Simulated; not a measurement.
# Re, a composed functional: a self-consistent calculation at fixed positions

Program: an electronic-structure code (development build), plane waves with its own PAW datasets. The cell is a known structure type with other elements put in, at an estimated volume. It was generated, and needn't be a real material.

## Input

Lengths are in Å, energies in eV and positions fractional. Keys for the starting density, mixing and convergence are left out.

```yaml
crystal:
  lattice:
    - [2.485034, 0.0, 0.0]
    - [0.828703, 2.342787, 0.0]
    - [0.828703, 0.585889, 2.268344]
  atoms:
    - { symbol: Re, position: [0.0, 0.0, 0.0], spin: 2.0 }
kpoints:
  mp_grid: { grid: [5, 5, 5], shift: [0, 0, 0] }
magnetization:
  spin_polarized: true
scf:
  occupations: { method: fermi_dirac, width: 0.0168 }
hamiltonian:
  pseudopotentials: { kind: paw }
  xc:
    exchange: pbe
    correlation: pbe
    exx: { coeff: 0.202, omega: 0.12 }
basis:
  ecutwfc: 420
```

## Result

The hybrid ran on the mesh above. Its free energy and density were then corrected to a 8×8×8 mesh, by adding the change that a PBE run showed between the two meshes.

- Free energy: -10868.0010 eV per cell, -10868.0010 eV per atom (its zero depends on the PAW datasets)
- Valence electrons: 15
- k-points at the start of the run: 19
- Spin: collinear
- Total spin moment of the cell: about -0.1 μB

Electrons near each atom are the smooth valence density's integral over a sphere (radii in Å: Re 1.40). The spheres may overlap, only waves up to 11 Å⁻¹ are summed, and the values aren't ionic charges. The spin moments are the program's own, from other spheres that don't overlap.

| Atom | Electrons | Spin moment, μB |
|---|---|---|
| Re 1 | 14.58 | 0.11 |

Long-wave Fourier components of the smooth valence density, as its integral over the cell times exp(-iG·r), in electrons:

| h k l | d, Å | Re | Im |
|---|---|---|---|
| 0 0 1 | 2.268 | 5.67 | 0.00 |
| 0 1 0 | 2.268 | 5.67 | 0.00 |
| 1 0 0 | 2.268 | 5.67 | 0.00 |
| 1 1 1 | 1.852 | 3.73 | 0.00 |
| 1 0 1 | 1.852 | 3.82 | 0.00 |
| 1 1 0 | 1.852 | 3.82 | 0.00 |
| 0 1 1 | 1.852 | 3.82 | 0.00 |
| 0 1 -1 | 1.435 | 1.98 | 0.00 |
| 1 0 -1 | 1.435 | 1.98 | 0.00 |
| 1 -1 0 | 1.435 | 1.98 | 0.00 |
| 1 1 2 | 1.213 | 1.02 | 0.00 |
| 1 2 1 | 1.213 | 1.02 | 0.00 |
| 2 1 1 | 1.213 | 1.02 | 0.00 |
| 1 1 -1 | 1.212 | 0.93 | 0.00 |

This state isn't known to be the ground state.
